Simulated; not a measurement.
# W2Se4, r2SCAN with spin-orbit coupling: a self-consistent calculation at fixed positions

Program: an electronic-structure code (development build), plane waves with its own PAW datasets. The cell matches entry 9009146 of the Crystallography Open Database, at 1.007 times its volume per atom.

## Input

Lengths are in Å, energies in eV and positions fractional. Keys for the starting density, mixing and convergence are left out.

```yaml
crystal:
  lattice:
    - [1.648606, 2.855466, 0.0]
    - [-1.648606, 2.855466, 0.0]
    - [0.0, 0.0, 12.998432]
  atoms:
    - { symbol: W, position: [0.33333, 0.33334, 0.25] }
    - { symbol: W, position: [0.66666, 0.66667, 0.75] }
    - { symbol: Se, position: [0.33333, 0.33334, 0.621] }
    - { symbol: Se, position: [0.66666, 0.66667, 0.121] }
    - { symbol: Se, position: [0.33333, 0.33334, 0.879] }
    - { symbol: Se, position: [0.66667, 0.66667, 0.379] }
kpoints:
  mp_grid: { grid: [6, 6, 2], shift: [0.0, 0.0, 0.0] }
magnetization:
  noncollinear: true
  spin_orbit: true
scf:
  occupations: { method: fermi_dirac }
hamiltonian:
  pseudopotentials: { kind: paw_fr }
  xc: r2scan
basis:
  ecutwfc: 500
```

## Result

- Free energy: -42649.0898 eV per cell, -7108.1816 eV per atom (its zero depends on the PAW datasets)
- Energy extrapolated to zero smearing: -42649.0894 eV per cell
- Valence electrons: 92
- k-points at the start of the run: 14
- Spin: spinor wavefunctions, with every site's spin moment under 0.01 μB

Electrons near each atom are the smooth valence density's integral over a sphere (radii in Å: W 1.40, Se 1.40). The spheres may overlap, only waves up to 11 Å⁻¹ are summed, and the values aren't ionic charges.

| Atom | Electrons |
|---|---|
| W 1 | 12.57 |
| W 2 | 12.57 |
| Se 3 | 15.28 |
| Se 4 | 15.28 |
| Se 5 | 15.28 |
| Se 6 | 15.28 |

Long-wave Fourier components of the smooth valence density, as its integral over the cell times exp(-iG·r), in electrons:

| h k l | d, Å | Re | Im |
|---|---|---|---|
| 0 0 2 | 6.499 | -21.0 | 0.00 |
| 0 0 4 | 3.250 | -29.5 | 0.00 |
| 0 1 0 | 2.856 | -28.0 | 0.00 |
| 1 0 0 | 2.856 | -28.0 | 0.00 |
| 1 1 0 | 2.856 | -28.0 | 0.00 |
| 0 1 1 | 2.789 | 13.1 | 0.00 |
| 0 1 -1 | 2.789 | -13.1 | 0.00 |
| 1 0 1 | 2.789 | 13.1 | 0.00 |
| 1 0 -1 | 2.789 | -13.1 | 0.00 |
| 1 1 1 | 2.789 | -13.1 | 0.00 |
| 1 1 -1 | 2.789 | 13.1 | 0.00 |
| 0 1 2 | 2.614 | 5.08 | 0.00 |
| 0 1 -2 | 2.614 | 5.08 | 0.00 |
| 1 0 2 | 2.614 | 5.08 | 0.00 |

This state isn't known to be the ground state.
